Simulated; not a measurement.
# TeClCu3S3I, r2SCAN: a self-consistent calculation at fixed positions

Program: an electronic-structure code (development build), plane waves with its own PAW datasets. The cell is a crystal's, with a point defect. It was generated, and needn't be a real material.

## Input

Lengths are in Å, energies in eV and positions fractional. Keys for the starting density, mixing and convergence are left out.

```yaml
crystal:
  lattice:
    - [3.982823, 2.281895, 3.769647]
    - [-3.91636, 2.265985, 3.708852]
    - [0.019453, -4.643621, 3.797921]
  atoms:
    - { symbol: Te, position: [0.252002, 0.256177, 0.251328] }
    - { symbol: Cl, position: [0.562282, 0.593094, 0.567622] }
    - { symbol: Cu, position: [0.783566, 0.205252, 0.790083] }
    - { symbol: Cu, position: [0.759143, 0.786544, 0.199827] }
    - { symbol: Cu, position: [0.18568, 0.809824, 0.745371] }
    - { symbol: S, position: [0.972004, 0.470916, 0.952718] }
    - { symbol: S, position: [0.99504, 0.964626, 0.449179] }
    - { symbol: S, position: [0.441733, 0.964245, 0.977079] }
    - { symbol: I, position: [0.23983, 0.727091, 0.200597] }
kpoints:
  mp_grid: { grid: [3, 3, 3], shift: [0.5, 0.5, 0.5] }
magnetization:
  spin_polarized: false
scf:
  occupations: { method: fermi_dirac }
  lower_state_search: "off"
hamiltonian:
  pseudopotentials: { kind: paw }
  xc: r2scan
basis:
  ecutwfc: 500
```

## Result

- Free energy: -38211.7218 eV per cell, -4245.7469 eV per atom (its zero depends on the PAW datasets)
- Energy extrapolated to zero smearing: -38211.6569 eV per cell
- Valence electrons: 115
- k-points at the start of the run: 14
- Spin: not polarised

Electrons near each atom are the smooth valence density's integral over a sphere (radii in Å: Te 1.40, Cl 1.28, Cu 1.40, S 1.32, I 1.40). The spheres may overlap, only waves up to 11 Å⁻¹ are summed, and the values aren't ionic charges.

| Atom | Electrons |
|---|---|
| Te 1 | 14.05 |
| Cl 2 | 6.19 |
| Cu 3 | 18.15 |
| Cu 4 | 18.21 |
| Cu 5 | 18.40 |
| S 6 | 5.23 |
| S 7 | 5.46 |
| S 8 | 5.59 |
| I 9 | 15.47 |

Long-wave Fourier components of the smooth valence density, as its integral over the cell times exp(-iG·r), in electrons:

| h k l | d, Å | Re | Im |
|---|---|---|---|
| 0 0 1 | 5.941 | 13.0 | -6.36 |
| 1 0 0 | 5.880 | 12.0 | -7.78 |
| 0 1 0 | 5.796 | 12.2 | 21.7 |
| 1 0 1 | 4.399 | -7.84 | 8.95 |
| 0 1 1 | 4.348 | 16.4 | 6.92 |
| 1 1 0 | 4.334 | 17.4 | 2.69 |
| 1 0 -1 | 3.990 | 10.6 | -2.47 |
| 0 1 -1 | 3.975 | -12.5 | -4.18 |
| 1 -1 0 | 3.949 | -9.65 | 0.06 |
| 1 1 1 | 3.758 | -0.99 | 46.0 |
| 1 -1 1 | 3.296 | -7.14 | -35.6 |
| 1 1 -1 | 3.291 | -15.2 | -40.3 |
| 1 -1 -1 | 3.282 | -20.6 | 40.7 |
| 0 0 2 | 2.970 | -47.3 | -7.01 |

This state isn't known to be the ground state.
